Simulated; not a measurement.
# Hg2Mn6As2Sn, r2SCAN: a self-consistent calculation at fixed positions

Program: an electronic-structure code (development build), plane waves with its own PAW datasets. The cell is a crystal's, with a point defect. It was generated, and needn't be a real material.

## Input

Lengths are in Å, energies in eV and positions fractional. Keys for the starting density, mixing and convergence are left out.

```yaml
crystal:
  lattice:
    - [4.605485, -0.037849, -4.61569]
    - [-0.023227, 4.602726, 0.014623]
    - [4.617579, -0.008604, 4.627784]
  atoms:
    - { symbol: Hg, position: [0.993496, 0.004977, 0.978339] }
    - { symbol: Hg, position: [0.492376, 0.938674, 0.528437] }
    - { symbol: Mn, position: [0.237867, 0.533696, 0.760579] }
    - { symbol: Mn, position: [0.761314, 0.520935, 0.195966] }
    - { symbol: Mn, position: [0.961474, 0.976967, 0.500313] }
    - { symbol: Mn, position: [0.505171, 0.003808, 0.037286] }
    - { symbol: Mn, position: [0.225755, 0.49661, 0.220564] }
    - { symbol: Mn, position: [0.773193, 0.46932, 0.7509] }
    - { symbol: As, position: [0.993273, 0.512376, 0.515355] }
    - { symbol: As, position: [0.519426, 0.499876, 0.98935] }
    - { symbol: Sn, position: [0.291828, 0.036879, 0.76419] }
kpoints:
  mp_grid: { grid: [3, 4, 3], shift: [0.5, 0.5, 0.0] }
magnetization:
  spin_polarized: false
scf:
  occupations: { method: fermi_dirac }
  lower_state_search: "off"
hamiltonian:
  pseudopotentials: { kind: paw }
  xc: r2scan
basis:
  ecutwfc: 500
```

## Result

- Free energy: -66826.1128 eV per cell, -6075.1012 eV per atom (its zero depends on the PAW datasets)
- Energy extrapolated to zero smearing: -66825.7416 eV per cell
- Valence electrons: 174
- k-points at the start of the run: 18
- Spin: not polarised

Electrons near each atom are the smooth valence density's integral over a sphere (radii in Å: Hg 1.40, Mn 1.40, As 1.40, Sn 1.40). The spheres may overlap, only waves up to 11 Å⁻¹ are summed, and the values aren't ionic charges.

| Atom | Electrons |
|---|---|
| Hg 1 | 18.69 |
| Hg 2 | 19.00 |
| Mn 3 | 15.04 |
| Mn 4 | 14.47 |
| Mn 5 | 14.47 |
| Mn 6 | 14.71 |
| Mn 7 | 14.12 |
| Mn 8 | 14.61 |
| As 9 | 14.96 |
| As 10 | 15.04 |
| Sn 11 | 13.67 |

Long-wave Fourier components of the smooth valence density, as its integral over the cell times exp(-iG·r), in electrons:

| h k l | d, Å | Re | Im |
|---|---|---|---|
| 0 0 1 | 6.537 | 9.01 | 17.8 |
| 1 0 0 | 6.520 | 2.66 | -5.92 |
| 1 0 -1 | 4.622 | -27.0 | 0.03 |
| 1 0 1 | 4.611 | -6.86 | -0.06 |
| 0 1 0 | 4.603 | -8.04 | 7.20 |
| 1 -1 0 | 3.781 | -7.71 | -5.23 |
| 0 1 -1 | 3.768 | -7.27 | -17.0 |
| 0 1 1 | 3.759 | -3.00 | 0.31 |
| 1 1 0 | 3.740 | -6.45 | -10.3 |
| 1 -1 1 | 3.274 | 32.9 | -10.7 |
| 1 -1 -1 | 3.272 | 16.6 | -1.70 |
| 0 0 2 | 3.269 | 17.9 | -14.5 |
| 2 0 0 | 3.260 | 18.0 | 9.28 |
| 1 1 -1 | 3.251 | 14.7 | -4.85 |

This state isn't known to be the ground state.
